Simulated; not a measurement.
# CaHg3ScInAg2, revPBE: a self-consistent calculation at fixed positions

Program: an electronic-structure code (development build), plane waves with its own PAW datasets. The cell is a stack of two films. It was generated, and needn't be a real material.

## Input

Lengths are in Å, energies in eV and positions fractional. Keys for the starting density, mixing and convergence are left out.

```yaml
crystal:
  lattice:
    - [6.424634, 0.006529, 0.061842]
    - [-0.004616, -4.645968, 0.00201]
    - [0.060029, -0.002759, 6.513789]
  atoms:
    - { symbol: Ca, position: [0.37163, 0.171476, 0.370881] }
    - { symbol: Hg, position: [0.855064, 0.17512, 0.372103] }
    - { symbol: Hg, position: [0.607675, 0.670613, 0.119323] }
    - { symbol: Hg, position: [0.09649, 0.656691, 0.109029] }
    - { symbol: Sc, position: [0.98403, 0.43381, 0.725842] }
    - { symbol: In, position: [0.493344, 0.439186, 0.724021] }
    - { symbol: Ag, position: [0.733339, 0.908729, 0.730243] }
    - { symbol: Ag, position: [0.23087, 0.921784, 0.72862] }
kpoints:
  mp_grid: { grid: [3, 4, 3], shift: [0.5, 0.5, 0.5] }
magnetization:
  spin_polarized: false
scf:
  occupations: { method: fermi_dirac, width: 0.0385 }
  lower_state_search: "off"
hamiltonian:
  pseudopotentials: { kind: paw }
  xc: revpbe
basis:
  ecutwfc: 420
```

## Result

- Free energy: -66226.5628 eV per cell, -8278.3203 eV per atom (its zero depends on the PAW datasets)
- Energy extrapolated to zero smearing: -66226.5502 eV per cell
- Valence electrons: 132
- k-points at the start of the run: 18
- Spin: not polarised

Electrons near each atom are the smooth valence density's integral over a sphere (radii in Å: Ca 1.40, Hg 1.40, Sc 1.40, In 1.40, Ag 1.40). The spheres may overlap, only waves up to 11 Å⁻¹ are summed, and the values aren't ionic charges.

| Atom | Electrons |
|---|---|
| Ca 1 | 8.51 |
| Hg 2 | 18.62 |
| Hg 3 | 18.58 |
| Hg 4 | 18.57 |
| Sc 5 | 9.54 |
| In 6 | 11.60 |
| Ag 7 | 18.18 |
| Ag 8 | 18.16 |

Long-wave Fourier components of the smooth valence density, as its integral over the cell times exp(-iG·r), in electrons:

| h k l | d, Å | Re | Im |
|---|---|---|---|
| 0 0 1 | 6.513 | 0.92 | 12.3 |
| 1 0 0 | 6.424 | 4.20 | 9.52 |
| 0 1 0 | 4.646 | 4.40 | 15.7 |
| 1 0 1 | 4.617 | 4.03 | -9.46 |
| 1 0 -1 | 4.531 | -7.88 | -0.10 |
| 0 1 1 | 3.784 | -24.5 | 43.9 |
| 0 1 -1 | 3.781 | -13.6 | 18.4 |
| 1 -1 0 | 3.768 | -1.56 | 5.96 |
| 1 1 0 | 3.761 | 6.72 | -1.32 |
| 1 -1 1 | 3.276 | 7.86 | 0.50 |
| 1 1 1 | 3.274 | -7.74 | -1.48 |
| 0 0 2 | 3.256 | -37.0 | -18.6 |
| 1 -1 -1 | 3.247 | -4.53 | -8.88 |
| 1 1 -1 | 3.240 | -6.21 | 4.61 |

This state isn't known to be the ground state.
